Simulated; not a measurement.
# Ba4Ge2In2N2, PBE: a self-consistent calculation at fixed positions

Program: an electronic-structure code (development build), plane waves with its own PAW datasets. The cell is a known structure type with other elements put in, then strained and with its atoms displaced. It was generated, and needn't be a real material.

## Input

Lengths are in Å, energies in eV and positions fractional. Keys for the starting density, mixing and convergence are left out.

```yaml
crystal:
  lattice:
    - [7.606044, -0.075266, 0.075891]
    - [-0.043712, 4.483969, -0.087096]
    - [-3.068452, -0.151054, 9.10393]
  atoms:
    - { symbol: Ba, position: [0.792637, 0.233024, 0.042871] }
    - { symbol: Ba, position: [0.207206, 0.720706, 0.973883] }
    - { symbol: Ba, position: [0.814661, 0.194615, 0.614776] }
    - { symbol: Ba, position: [0.189519, 0.72683, 0.379913] }
    - { symbol: Ge, position: [0.334117, 0.268765, 0.707444] }
    - { symbol: Ge, position: [0.651775, 0.753756, 0.298724] }
    - { symbol: In, position: [0.467146, 0.23961, 0.242975] }
    - { symbol: In, position: [0.538477, 0.769209, 0.748979] }
    - { symbol: "N", position: [0.173375, 0.256332, 0.175511] }
    - { symbol: "N", position: [0.816815, 0.751616, 0.832681] }
kpoints:
  mp_grid: { grid: [3, 4, 2], shift: [0.0, 0.5, 0.0] }
magnetization:
  spin_polarized: false
scf:
  occupations: { method: fermi_dirac }
  lower_state_search: "off"
hamiltonian:
  pseudopotentials: { kind: paw }
  xc: pbe
basis:
  ecutwfc: 420
```

## Result

- Free energy: -44356.1570 eV per cell, -4435.6157 eV per atom (its zero depends on the PAW datasets)
- Energy extrapolated to zero smearing: -44356.1453 eV per cell
- Valence electrons: 104
- k-points at the start of the run: 12
- Spin: not polarised

Electrons near each atom are the smooth valence density's integral over a sphere (radii in Å: Ba 1.40, Ge 1.40, In 1.40, N 1.02). The spheres may overlap, only waves up to 11 Å⁻¹ are summed, and the values aren't ionic charges.

| Atom | Electrons |
|---|---|
| Ba 1 | 7.37 |
| Ba 2 | 7.37 |
| Ba 3 | 7.33 |
| Ba 4 | 7.35 |
| Ge 5 | 12.81 |
| Ge 6 | 12.89 |
| In 7 | 11.69 |
| In 8 | 11.72 |
| N 9 | 4.63 |
| N 10 | 4.65 |

Long-wave Fourier components of the smooth valence density, as its integral over the cell times exp(-iG·r), in electrons:

| h k l | d, Å | Re | Im |
|---|---|---|---|
| 0 0 1 | 9.129 | 1.65 | -1.05 |
| 1 0 0 | 7.229 | -22.3 | -0.21 |
| 1 0 -1 | 6.785 | 3.49 | -0.82 |
| 1 0 1 | 4.966 | 7.41 | 0.18 |
| 0 0 2 | 4.564 | -32.7 | -1.08 |
| 1 0 -2 | 4.550 | 33.1 | 1.08 |
| 0 1 0 | 4.481 | 1.33 | 0.25 |
| 0 1 -1 | 4.086 | -1.08 | -1.34 |
| 0 1 1 | 3.962 | -0.86 | -0.21 |
| 1 -1 0 | 3.862 | 10.8 | 6.32 |
| 2 0 -1 | 3.787 | 18.1 | 2.15 |
| 1 1 0 | 3.757 | -12.7 | 4.16 |
| 1 -1 -1 | 3.739 | 1.54 | -4.01 |
| 1 1 -1 | 3.739 | 0.74 | 1.10 |

This state isn't known to be the ground state.
